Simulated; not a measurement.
# Ba3Cd2Sb4, r2SCAN: a self-consistent calculation at fixed positions

Program: an electronic-structure code (development build), plane waves with its own PAW datasets. The cell is strained, with displaced atoms. It was generated, and needn't be a real material.

## Input

Lengths are in Å, energies in eV and positions fractional. Keys for the starting density, mixing and convergence are left out.

```yaml
crystal:
  lattice:
    - [-0.102723, 4.552952, -0.058391]
    - [9.450675, -2.46467, 0.293415]
    - [2.851123, 0.024027, -7.225098]
  atoms:
    - { symbol: Ba, position: [0.119766, 0.262608, 0.44018] }
    - { symbol: Ba, position: [0.892107, 0.722203, 0.566767] }
    - { symbol: Ba, position: [0.048149, 0.014519, 0.981981] }
    - { symbol: Cd, position: [0.326698, 0.661948, 0.004305] }
    - { symbol: Cd, position: [0.637607, 0.322246, 0.040101] }
    - { symbol: Sb, position: [0.217701, 0.441002, 0.795596] }
    - { symbol: Sb, position: [0.805361, 0.594013, 0.211329] }
    - { symbol: Sb, position: [0.508002, 0.019995, 0.649006] }
    - { symbol: Sb, position: [0.504944, 0.001693, 0.298222] }
kpoints:
  mp_grid: { grid: [4, 2, 3], shift: [0.0, 0.0, 0.0] }
magnetization:
  spin_polarized: false
scf:
  occupations: { method: fermi_dirac, width: 0.1125 }
  lower_state_search: "off"
hamiltonian:
  pseudopotentials: { kind: paw }
  xc: r2scan
basis:
  ecutwfc: 500
```

## Result

- Free energy: -60433.5457 eV per cell, -6714.8384 eV per atom (its zero depends on the PAW datasets)
- Energy extrapolated to zero smearing: -60433.5148 eV per cell
- Valence electrons: 130
- k-points at the start of the run: 14
- Spin: not polarised

Electrons near each atom are the smooth valence density's integral over a sphere (radii in Å: Ba 1.40, Cd 1.40, Sb 1.40). The spheres may overlap, only waves up to 11 Å⁻¹ are summed, and the values aren't ionic charges.

| Atom | Electrons |
|---|---|
| Ba 1 | 7.38 |
| Ba 2 | 7.35 |
| Ba 3 | 7.39 |
| Cd 4 | 18.74 |
| Cd 5 | 18.67 |
| Sb 6 | 13.16 |
| Sb 7 | 13.21 |
| Sb 8 | 13.25 |
| Sb 9 | 13.22 |

Long-wave Fourier components of the smooth valence density, as the integral over the cell of the density times exp(-iG·r), in electrons:

| h k l | d, Å | Re | Im |
|---|---|---|---|
| 0 1 0 | 8.832 | -8.75 | -0.97 |
| 0 0 1 | 7.301 | 24.6 | -6.04 |
| 0 1 1 | 6.901 | -22.4 | 0.18 |
| 0 1 -1 | 4.870 | -28.5 | 1.03 |
| 0 2 1 | 4.524 | -19.7 | 4.44 |
| 1 -1 0 | 4.457 | -21.1 | -3.22 |
| 0 2 0 | 4.416 | 12.8 | -9.84 |
| 1 0 0 | 4.355 | -20.7 | -3.56 |
| 1 0 1 | 3.928 | 12.0 | -0.87 |
| 1 -1 -1 | 3.917 | 15.9 | -3.14 |
| 0 1 2 | 3.872 | -1.29 | -1.61 |
| 1 -1 1 | 3.701 | -22.4 | 2.69 |
| 1 -2 0 | 3.687 | -6.91 | -3.00 |
| 0 0 2 | 3.650 | 9.50 | -10.7 |

This state isn't known to be the ground state.
